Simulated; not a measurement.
# Ru4Sb8, r2SCAN: a self-consistent calculation at fixed positions

Program: an electronic-structure code (development build), plane waves with its own PAW datasets. The cell is a slab in vacuum. It was generated, and needn't be a real material.

## Input

Lengths are in Å, energies in eV and positions fractional. Keys for the starting density, mixing and convergence are left out.

```yaml
crystal:
  lattice:
    - [3.195326, 0.0, 0.0]
    - [-0.049241, 5.965938, 0.0]
    - [0.0, 0.0, 20.999959]
  atoms:
    - { symbol: Ru, position: [0.9174, 0.933687, 0.242063] }
    - { symbol: Ru, position: [0.967225, 0.972868, 0.560585] }
    - { symbol: Ru, position: [0.524779, 0.491592, 0.083797] }
    - { symbol: Ru, position: [0.407317, 0.433684, 0.40775] }
    - { symbol: Sb, position: [0.036206, 0.147065, 0.049185] }
    - { symbol: Sb, position: [0.05644, 0.17038, 0.35905] }
    - { symbol: Sb, position: [0.008715, 0.78184, 0.116554] }
    - { symbol: Sb, position: [0.997908, 0.782361, 0.454411] }
    - { symbol: Sb, position: [0.489182, 0.661751, 0.298562] }
    - { symbol: Sb, position: [0.420134, 0.626039, 0.594861] }
    - { symbol: Sb, position: [0.511094, 0.346677, 0.198297] }
    - { symbol: Sb, position: [0.554862, 0.330971, 0.519333] }
kpoints:
  mp_grid: { grid: [6, 3, 1], shift: [0.5, 0.5, 0.0] }
magnetization:
  spin_polarized: false
scf:
  occupations: { method: cold, width: 0.0407 }
  lower_state_search: "off"
hamiltonian:
  pseudopotentials: { kind: paw }
  xc: r2scan
basis:
  ecutwfc: 500
```

## Result

- Free energy: -75550.4615 eV per cell, -6295.8718 eV per atom (its zero depends on the PAW datasets)
- Energy extrapolated to zero smearing: -75550.4618 eV per cell
- Valence electrons: 184
- k-points at the start of the run: 9
- Spin: not polarised

Electrons near each atom are the smooth valence density's integral over a sphere (radii in Å: Ru 1.40, Sb 1.40). The spheres may overlap, only waves up to 11 Å⁻¹ are summed, and the values aren't ionic charges.

| Atom | Electrons |
|---|---|
| Ru 1 | 15.10 |
| Ru 2 | 15.14 |
| Ru 3 | 15.42 |
| Ru 4 | 15.70 |
| Sb 5 | 13.22 |
| Sb 6 | 13.48 |
| Sb 7 | 13.46 |
| Sb 8 | 13.21 |
| Sb 9 | 13.32 |
| Sb 10 | 13.36 |
| Sb 11 | 13.11 |
| Sb 12 | 13.47 |

Long-wave Fourier components of the smooth valence density, as its integral over the cell times exp(-iG·r), in electrons:

| h k l | d, Å | Re | Im |
|---|---|---|---|
| 0 0 1 | 21.000 | -38.6 | -74.6 |
| 0 0 2 | 10.500 | 27.8 | -29.1 |
| 0 0 3 | 7.000 | -12.7 | -5.66 |
| 0 1 0 | 5.966 | -10.4 | 3.59 |
| 0 1 1 | 5.739 | 0.75 | -1.87 |
| 0 1 -1 | 5.739 | 4.53 | -10.4 |
| 0 0 4 | 5.250 | -6.90 | -33.9 |
| 0 1 2 | 5.187 | 5.32 | -8.05 |
| 0 1 -2 | 5.187 | -15.4 | -9.00 |
| 0 1 3 | 4.541 | -10.9 | 13.8 |
| 0 1 -3 | 4.541 | 13.9 | -22.2 |
| 0 0 5 | 4.200 | 2.11 | -6.82 |
| 0 1 4 | 3.941 | 21.2 | -11.7 |
| 0 1 -4 | 3.941 | 15.4 | 2.09 |

This state isn't known to be the ground state.
